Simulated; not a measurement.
# Cs2Y2Cd2C6, PBE: a self-consistent calculation at fixed positions

Program: an electronic-structure code (development build), plane waves with its own PAW datasets. The cell is a known structure type with other elements put in, then strained and with its atoms displaced. It was generated, and needn't be a real material.

## Input

Lengths are in Å, energies in eV and positions fractional. Keys for the starting density, mixing and convergence are left out.

```yaml
crystal:
  lattice:
    - [3.779289, -0.044949, -0.000583]
    - [1.973522, -7.069353, 0.104081]
    - [0.001521, 0.145997, -9.034611]
  atoms:
    - { symbol: Cs, position: [0.761008, 0.488071, 0.727983] }
    - { symbol: Cs, position: [0.268239, 0.47306, 0.248519] }
    - { symbol: "Y", position: [0.024356, 0.006672, 0.988319] }
    - { symbol: "Y", position: [0.957962, 0.998947, 0.498377] }
    - { symbol: Cd, position: [0.486236, 0.086664, 0.760281] }
    - { symbol: Cd, position: [0.53485, 0.925616, 0.246456] }
    - { symbol: C, position: [0.38635, 0.247405, 0.952476] }
    - { symbol: C, position: [0.663596, 0.763924, 0.465408] }
    - { symbol: C, position: [0.639904, 0.750469, 0.056905] }
    - { symbol: C, position: [0.375875, 0.228038, 0.565444] }
    - { symbol: C, position: [0.043167, 0.855387, 0.748845] }
    - { symbol: C, position: [0.969782, 0.095684, 0.254375] }
kpoints:
  mp_grid: { grid: [5, 3, 2], shift: [0.0, 0.5, 0.0] }
magnetization:
  spin_polarized: false
scf:
  occupations: { method: fermi_dirac, width: 0.0254 }
  lower_state_search: "off"
hamiltonian:
  pseudopotentials: { kind: paw }
  xc: pbe
basis:
  ecutwfc: 420
```

## Result

- Free energy: -37031.9872 eV per cell, -3085.9989 eV per atom (its zero depends on the PAW datasets)
- Energy extrapolated to zero smearing: -37031.9716 eV per cell
- Valence electrons: 104
- k-points at the start of the run: 16
- Spin: not polarised

Electrons near each atom are the smooth valence density's integral over a sphere (radii in Å: Cs 1.40, Y 1.40, Cd 1.40, C 1.06). The spheres may overlap, only waves up to 11 Å⁻¹ are summed, and the values aren't ionic charges.

| Atom | Electrons |
|---|---|
| Cs 1 | 6.74 |
| Cs 2 | 6.72 |
| Y 3 | 9.10 |
| Y 4 | 9.21 |
| Cd 5 | 19.32 |
| Cd 6 | 19.22 |
| C 7 | 3.41 |
| C 8 | 3.30 |
| C 9 | 3.31 |
| C 10 | 3.44 |
| C 11 | 3.33 |
| C 12 | 3.50 |

Long-wave Fourier components of the smooth valence density, as its integral over the cell times exp(-iG·r), in electrons:

| h k l | d, Å | Re | Im |
|---|---|---|---|
| 0 0 1 | 9.031 | 0.48 | 1.02 |
| 0 1 0 | 7.043 | 42.7 | -2.49 |
| 0 1 -1 | 5.639 | -14.7 | -0.25 |
| 0 1 1 | 5.472 | 17.1 | -1.81 |
| 0 0 2 | 4.516 | -24.2 | -0.06 |
| 0 1 -2 | 3.856 | -9.95 | -1.85 |
| 0 1 2 | 3.749 | -6.98 | 4.94 |
| 1 1 0 | 3.671 | -19.6 | 4.81 |
| 1 0 0 | 3.628 | -19.0 | 3.16 |
| 0 2 0 | 3.521 | 25.3 | -0.06 |
| 1 1 -1 | 3.410 | 6.50 | -3.15 |
| 1 1 1 | 3.393 | -7.52 | -0.74 |
| 1 0 1 | 3.377 | -1.01 | -3.05 |
| 1 0 -1 | 3.356 | -2.41 | -3.49 |

This state isn't known to be the ground state.
